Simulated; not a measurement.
# Be3Au3Hg3, PBE: a self-consistent calculation at fixed positions

Program: an electronic-structure code (development build), plane waves with its own PAW datasets. The cell is a known structure type with other elements put in, then strained and with its atoms displaced. It was generated, and needn't be a real material.

## Input

Lengths are in Å, energies in eV and positions fractional. Keys for the starting density, mixing and convergence are left out.

```yaml
crystal:
  lattice:
    - [3.590349, 6.130888, 0.002751]
    - [-3.550411, 6.107829, 0.035566]
    - [-0.016405, 0.01106, 3.366019]
  atoms:
    - { symbol: Be, position: [0.628509, 0.408344, 0.506947] }
    - { symbol: Be, position: [0.408866, 0.008462, 0.508333] }
    - { symbol: Be, position: [0.007297, 0.5936, 0.513136] }
    - { symbol: Au, position: [0.007115, 0.013933, 0.423659] }
    - { symbol: Au, position: [0.331874, 0.329863, 0.018304] }
    - { symbol: Au, position: [0.662405, 0.677627, 0.026941] }
    - { symbol: Hg, position: [0.260492, 0.744941, 0.034084] }
    - { symbol: Hg, position: [0.720829, 0.994196, 0.993673] }
    - { symbol: Hg, position: [0.990339, 0.267136, 0.974191] }
kpoints:
  mp_grid: { grid: [3, 3, 5], shift: [0.0, 0.0, 0.0] }
magnetization:
  spin_polarized: false
scf:
  occupations: { method: fermi_dirac }
  lower_state_search: "off"
hamiltonian:
  pseudopotentials: { kind: paw }
  xc: pbe
basis:
  ecutwfc: 420
```

## Result

- Free energy: -81159.6470 eV per cell, -9017.7386 eV per atom (its zero depends on the PAW datasets)
- Energy extrapolated to zero smearing: -81159.6200 eV per cell
- Valence electrons: 123
- k-points at the start of the run: 23
- Spin: not polarised

Electrons near each atom are the smooth valence density's integral over a sphere (radii in Å: Be 1.31, Au 1.40, Hg 1.40). The spheres may overlap, only waves up to 11 Å⁻¹ are summed, and the values aren't ionic charges.

| Atom | Electrons |
|---|---|
| Be 1 | 1.40 |
| Be 2 | 1.47 |
| Be 3 | 1.37 |
| Au 4 | 18.59 |
| Au 5 | 17.93 |
| Au 6 | 18.04 |
| Hg 7 | 18.98 |
| Hg 8 | 18.91 |
| Hg 9 | 19.09 |

Long-wave Fourier components of the smooth valence density, as its integral over the cell times exp(-iG·r), in electrons:

| h k l | d, Å | Re | Im |
|---|---|---|---|
| 1 0 0 | 6.185 | 12.2 | -0.06 |
| 0 1 0 | 6.150 | 15.5 | -0.43 |
| 1 1 0 | 6.119 | 10.7 | -3.30 |
| 1 -1 0 | 3.570 | 20.4 | 29.5 |
| 2 1 0 | 3.552 | 25.0 | -34.0 |
| 1 2 0 | 3.532 | 20.9 | 25.0 |
| 0 0 1 | 3.366 | 52.4 | -9.64 |
| 2 0 0 | 3.092 | -11.0 | -2.95 |
| 0 2 0 | 3.075 | -13.6 | 1.34 |
| 2 2 0 | 3.060 | -9.51 | -8.39 |
| 0 1 1 | 2.967 | -5.13 | -2.02 |
| 1 0 -1 | 2.963 | -9.53 | 2.54 |
| 1 1 1 | 2.957 | -13.0 | -5.40 |
| 1 0 1 | 2.950 | -15.4 | -0.65 |

This state isn't known to be the ground state.
